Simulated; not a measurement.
# V, r2SCAN: a self-consistent calculation at fixed positions

Program: an electronic-structure code (development build), plane waves with its own PAW datasets. The system is an isolated atom, molecule or cluster in a periodic box.

## Input

Lengths are in Å, energies in eV and positions fractional. Keys for the starting density, mixing and convergence are left out.

```yaml
crystal:
  lattice:
    - [11.925572, 0.0, 0.0]
    - [0.0, 9.072246, 0.0]
    - [0.0, 0.0, 10.659574]
  atoms:
    - { symbol: V, position: [0.032381, 0.214334, 0.886533] }
kpoints:
  mp_grid: { grid: [1, 1, 1], shift: [0.0, 0.0, 0.0] }
magnetization:
  spin_polarized: false
scf:
  occupations: { method: fermi_dirac, width: 0.0702 }
  lower_state_search: "off"
hamiltonian:
  pseudopotentials: { kind: paw }
  xc: r2scan
basis:
  ecutwfc: 500
```

## Result

- Free energy: -2908.4296 eV per cell, -2908.4296 eV per atom (its zero depends on the PAW datasets)
- Energy extrapolated to zero smearing: -2908.1899 eV per cell
- Valence electrons: 13
- k-points at the start of the run: 1
- Spin: not polarised

Electrons near each atom are the smooth valence density's integral over a sphere (radii in Å: V 1.40). The spheres may overlap, only waves up to 11 Å⁻¹ are summed, and the values aren't ionic charges.

| Atom | Electrons |
|---|---|
| V 1 | 11.37 |

Long-wave Fourier components of the smooth valence density, as its integral over the cell times exp(-iG·r), in electrons:

| h k l | d, Å | Re | Im |
|---|---|---|---|
| 1 0 0 | 11.926 | 12.2 | -2.52 |
| 0 0 1 | 10.660 | 9.34 | 8.07 |
| 0 1 0 | 9.072 | 2.69 | -11.8 |
| 1 0 1 | 7.947 | 10.4 | 5.79 |
| 1 0 -1 | 7.947 | 7.23 | -9.43 |
| 1 1 0 | 7.220 | 0.24 | -11.7 |
| 1 -1 0 | 7.220 | 4.84 | 10.6 |
| 0 1 1 | 6.909 | 9.31 | -6.85 |
| 0 1 -1 | 6.909 | -5.43 | -10.2 |
| 1 1 1 | 5.978 | 7.48 | -8.30 |
| 1 1 -1 | 5.978 | -7.13 | -8.60 |
| 1 -1 1 | 5.978 | -3.15 | 10.7 |
| 1 -1 -1 | 5.978 | 10.2 | 4.66 |
| 2 0 0 | 5.963 | 10.3 | -4.42 |

A later search on this cell and these settings reached a state 666 meV per atom lower, so the state above isn't the ground state.
